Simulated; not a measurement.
# Se, RPBE: a self-consistent calculation at fixed positions

Program: an electronic-structure code (development build), plane waves with its own PAW datasets. The system is an isolated atom, molecule or cluster in a periodic box.

## Input

Lengths are in Å, energies in eV and positions fractional. Keys for the starting density, mixing and convergence are left out.

```yaml
crystal:
  lattice:
    - [10.71144, 0.0, 0.0]
    - [0.0, 11.806235, 0.0]
    - [0.0, 0.0, 10.459302]
  atoms:
    - { symbol: Se, position: [0.352913, 0.319404, 0.563419] }
kpoints:
  mp_grid: { grid: [1, 1, 1], shift: [0.0, 0.0, 0.0] }
magnetization:
  spin_polarized: false
scf:
  occupations: { method: fermi_dirac }
  lower_state_search: "off"
hamiltonian:
  pseudopotentials: { kind: paw }
  xc: rpbe
basis:
  ecutwfc: 420
```

## Result

- Free energy: -5472.3243 eV per cell, -5472.3243 eV per atom (its zero depends on the PAW datasets)
- Energy extrapolated to zero smearing: -5472.1334 eV per cell
- Valence electrons: 16
- k-points at the start of the run: 1
- Spin: not polarised

Electrons near each atom are the smooth valence density's integral over a sphere (radii in Å: Se 1.40). The spheres may overlap, only waves up to 11 Å⁻¹ are summed, and the values aren't ionic charges.

| Atom | Electrons |
|---|---|
| Se 1 | 14.45 |

Long-wave Fourier components of the smooth valence density, as its integral over the cell times exp(-iG·r), in electrons:

| h k l | d, Å | Re | Im |
|---|---|---|---|
| 0 1 0 | 11.806 | -6.55 | -14.0 |
| 1 0 0 | 10.711 | -9.27 | -12.3 |
| 0 0 1 | 10.459 | -14.2 | 5.96 |
| 1 1 0 | 7.933 | -7.00 | 13.2 |
| 1 -1 0 | 7.933 | 14.6 | -3.12 |
| 0 1 1 | 7.829 | 11.0 | 10.0 |
| 0 1 -1 | 7.829 | 0.56 | 14.9 |
| 1 0 1 | 7.483 | 12.8 | 7.43 |
| 1 0 -1 | 7.483 | 3.64 | 14.4 |
| 1 1 1 | 6.321 | 1.29 | -14.3 |
| 1 1 -1 | 6.321 | 11.1 | -9.09 |
| 1 -1 1 | 6.321 | -11.8 | 8.23 |
| 1 -1 -1 | 6.321 | -14.1 | -2.69 |
| 0 2 0 | 5.903 | -9.12 | 10.9 |

This state isn't known to be the ground state.
